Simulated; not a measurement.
# Pd4Ga4, PBE: a self-consistent calculation at fixed positions

Program: an electronic-structure code (development build), plane waves with its own PAW datasets. The cell is a known structure type with other elements put in, at an estimated volume. It was generated, and needn't be a real material.

## Input

Lengths are in Å, energies in eV and positions fractional. Keys for the starting density, mixing and convergence are left out.

```yaml
crystal:
  lattice:
    - [6.086679, 0.0, 0.0]
    - [0.0, 5.962986, 0.0]
    - [0.0, 0.0, 3.255046]
  atoms:
    - { symbol: Pd, position: [0.184, 0.01, 0.25] }
    - { symbol: Pd, position: [0.816, 0.99, 0.75] }
    - { symbol: Pd, position: [0.684, 0.49, 0.75] }
    - { symbol: Pd, position: [0.316, 0.51, 0.25] }
    - { symbol: Ga, position: [0.59, 0.195, 0.25] }
    - { symbol: Ga, position: [0.41, 0.805, 0.75] }
    - { symbol: Ga, position: [0.09, 0.305, 0.75] }
    - { symbol: Ga, position: [0.91, 0.695, 0.25] }
kpoints:
  mp_grid: { grid: [3, 3, 6], shift: [0.5, 0.5, 0.5] }
magnetization:
  spin_polarized: false
scf:
  occupations: { method: fermi_dirac }
  lower_state_search: "off"
hamiltonian:
  pseudopotentials: { kind: paw }
  xc: pbe
basis:
  ecutwfc: 420
```

## Result

- Free energy: -43026.8851 eV per cell, -5378.3606 eV per atom (its zero depends on the PAW datasets)
- Energy extrapolated to zero smearing: -43026.8127 eV per cell
- Valence electrons: 124
- k-points at the start of the run: 12
- Spin: not polarised

Electrons near each atom are the smooth valence density's integral over a sphere (radii in Å: Pd 1.40, Ga 1.40). The spheres may overlap, only waves up to 11 Å⁻¹ are summed, and the values aren't ionic charges.

| Atom | Electrons |
|---|---|
| Pd 1 | 17.61 |
| Pd 2 | 17.61 |
| Pd 3 | 17.61 |
| Pd 4 | 17.61 |
| Ga 5 | 12.39 |
| Ga 6 | 12.39 |
| Ga 7 | 12.39 |
| Ga 8 | 12.39 |

Long-wave Fourier components of the smooth valence density, as the integral over the cell of the density times exp(-iG·r), in electrons:

| h k l | d, Å | Re | Im |
|---|---|---|---|
| 1 1 0 | 4.260 | 11.0 | 0.00 |
| 1 -1 0 | 4.260 | 11.0 | 0.00 |
| 2 0 0 | 3.043 | -16.3 | 0.00 |
| 0 2 0 | 2.982 | 18.1 | 0.00 |
| 1 0 1 | 2.870 | -22.2 | 0.00 |
| 1 0 -1 | 2.870 | 22.2 | 0.00 |
| 2 1 0 | 2.711 | -31.1 | 0.00 |
| 2 -1 0 | 2.711 | 31.1 | 0.00 |
| 1 2 0 | 2.678 | 6.77 | 0.00 |
| 1 -2 0 | 2.678 | -6.77 | 0.00 |
| 1 1 1 | 2.586 | 25.3 | 0.00 |
| 1 1 -1 | 2.586 | -25.3 | 0.00 |
| 1 -1 1 | 2.586 | -25.3 | 0.00 |
| 1 -1 -1 | 2.586 | 25.3 | 0.00 |

This state isn't known to be the ground state.
